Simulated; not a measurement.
# NaCd4As3, PBE0: a self-consistent calculation at fixed positions

Program: an electronic-structure code (development build), plane waves with its own PAW datasets. The cell is strained, with displaced atoms. It was generated, and needn't be a real material.

## Input

Lengths are in Å, energies in eV and positions fractional. Keys for the starting density, mixing and convergence are left out.

```yaml
crystal:
  lattice:
    - [2.139666, 3.695926, 0.00554]
    - [-2.206944, 3.734769, 0.0244]
    - [-0.025108, -2.433333, 10.974811]
  atoms:
    - { symbol: Na, position: [0.496884, 0.489496, 0.498934] }
    - { symbol: Cd, position: [0.074569, 0.098276, 0.284006] }
    - { symbol: Cd, position: [0.912025, 0.895926, 0.716264] }
    - { symbol: Cd, position: [0.28992, 0.308554, 0.897313] }
    - { symbol: Cd, position: [0.701434, 0.703603, 0.100988] }
    - { symbol: As, position: [0.216208, 0.238758, 0.655599] }
    - { symbol: As, position: [0.765967, 0.771487, 0.341959] }
    - { symbol: As, position: [0.997583, 0.002692, 0.999951] }
kpoints:
  mp_grid: { grid: [4, 3, 1], shift: [0, 0, 0] }
magnetization:
  spin_polarized: false
scf:
  occupations: { method: fermi_dirac, width: 0.0369 }
hamiltonian:
  pseudopotentials: { kind: paw }
  xc: pbe0
basis:
  ecutwfc: 420
```

## Result

The hybrid ran on the mesh above. Its free energy and density were then corrected to a 5×5×2 mesh, by adding the change that a PBE run showed between the two meshes.

- Free energy: -49090.0863 eV per cell, -6136.2608 eV per atom (its zero depends on the PAW datasets)
- Valence electrons: 134
- k-points at the start of the run: 7
- Spin: not polarised

Electrons near each atom are the smooth valence density's integral over a sphere (radii in Å: Na 1.40, Cd 1.40, As 1.40). The spheres may overlap, only waves up to 11 Å⁻¹ are summed, and the values aren't ionic charges.

| Atom | Electrons |
|---|---|
| Na 1 | 8.28 |
| Cd 2 | 18.88 |
| Cd 3 | 18.87 |
| Cd 4 | 18.77 |
| Cd 5 | 18.77 |
| As 6 | 14.24 |
| As 7 | 14.24 |
| As 8 | 14.20 |

Long-wave Fourier components of the smooth valence density, as its integral over the cell times exp(-iG·r), in electrons:

| h k l | d, Å | Re | Im |
|---|---|---|---|
| 0 0 1 | 10.984 | 12.5 | 0.00 |
| 0 0 2 | 5.492 | -11.1 | 0.11 |
| 0 1 0 | 3.761 | 21.4 | 0.07 |
| 1 0 0 | 3.697 | 25.9 | 1.12 |
| 1 1 -1 | 3.688 | 26.3 | 1.17 |
| 0 1 -1 | 3.676 | -14.2 | 2.37 |
| 0 0 3 | 3.661 | 34.3 | 0.17 |
| 1 0 -1 | 3.634 | -17.2 | -0.88 |
| 1 1 0 | 3.630 | -15.7 | 1.09 |
| 0 1 1 | 3.451 | 22.0 | -0.76 |
| 1 0 1 | 3.388 | 25.0 | 0.92 |
| 1 1 -2 | 3.377 | 18.4 | -0.95 |
| 0 1 -2 | 3.264 | -33.5 | -0.61 |
| 1 1 1 | 3.247 | -36.2 | -1.63 |

This state isn't known to be the ground state.
